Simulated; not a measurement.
# K2Br2F8, PBE: a self-consistent calculation at fixed positions

Program: an electronic-structure code (development build), plane waves with its own PAW datasets. The cell is strained, with displaced atoms. It was generated, and needn't be a real material.

## Input

Lengths are in Å, energies in eV and positions fractional. Keys for the starting density, mixing and convergence are left out.

```yaml
crystal:
  lattice:
    - [0.083836, 6.28314, -0.049711]
    - [6.43211, 0.083836, -0.046387]
    - [3.299683, 3.228187, -5.571475]
  atoms:
    - { symbol: K, position: [0.991621, 0.974507, 0.015678] }
    - { symbol: K, position: [0.508974, 0.507737, 0.003543] }
    - { symbol: Br, position: [0.74795, 0.248195, 0.493736] }
    - { symbol: Br, position: [0.248692, 0.74734, 0.497469] }
    - { symbol: F, position: [0.801562, 0.302185, 0.698892] }
    - { symbol: F, position: [0.289832, 0.474658, 0.71688] }
    - { symbol: F, position: [0.44485, 0.977481, 0.719619] }
    - { symbol: F, position: [0.983786, 0.816407, 0.719139] }
    - { symbol: F, position: [0.680088, 0.504841, 0.307728] }
    - { symbol: F, position: [0.172855, 0.701597, 0.279338] }
    - { symbol: F, position: [0.005348, 0.184305, 0.311481] }
    - { symbol: F, position: [0.508569, 0.011899, 0.28623] }
kpoints:
  mp_grid: { grid: [4, 3, 3], shift: [0.5, 0.5, 0.0] }
magnetization:
  spin_polarized: false
scf:
  occupations: { method: fermi_dirac }
  lower_state_search: "off"
hamiltonian:
  pseudopotentials: { kind: paw }
  xc: pbe
basis:
  ecutwfc: 420
```

## Result

- Free energy: -15097.2123 eV per cell, -1258.1010 eV per atom (its zero depends on the PAW datasets)
- Energy extrapolated to zero smearing: -15097.0278 eV per cell
- Valence electrons: 88
- k-points at the start of the run: 18
- Spin: not polarised

Electrons near each atom are the smooth valence density's integral over a sphere (radii in Å: K 1.40, Br 1.40, F 0.96). The spheres may overlap, only waves up to 11 Å⁻¹ are summed, and the values aren't ionic charges.

| Atom | Electrons |
|---|---|
| K 1 | 7.82 |
| K 2 | 7.79 |
| Br 3 | 7.26 |
| Br 4 | 6.76 |
| F 5 | 6.69 |
| F 6 | 6.69 |
| F 7 | 6.66 |
| F 8 | 6.68 |
| F 9 | 6.72 |
| F 10 | 6.66 |
| F 11 | 6.73 |
| F 12 | 6.70 |

Long-wave Fourier components of the smooth valence density, as its integral over the cell times exp(-iG·r), in electrons:

| h k l | d, Å | Re | Im |
|---|---|---|---|
| 0 1 1 | 5.592 | 0.90 | 2.89 |
| 0 0 1 | 5.522 | -9.06 | -0.56 |
| 0 1 0 | 5.522 | 1.20 | 1.40 |
| 1 0 1 | 5.497 | 0.99 | -0.45 |
| 1 0 0 | 5.423 | 1.07 | -0.81 |
| 1 1 1 | 4.553 | -8.64 | 0.97 |
| 1 -1 0 | 4.435 | -9.30 | -2.95 |
| 1 1 2 | 3.551 | 21.9 | -1.79 |
| 1 1 0 | 3.476 | 22.3 | 0.03 |
| 1 -1 1 | 3.460 | 19.9 | -0.45 |
| 1 -1 -1 | 3.456 | 20.3 | -0.58 |
| 0 1 2 | 3.215 | -1.09 | -1.21 |
| 0 2 1 | 3.215 | -3.55 | 0.84 |
| 1 0 2 | 3.198 | -1.35 | 2.58 |

This state isn't known to be the ground state.
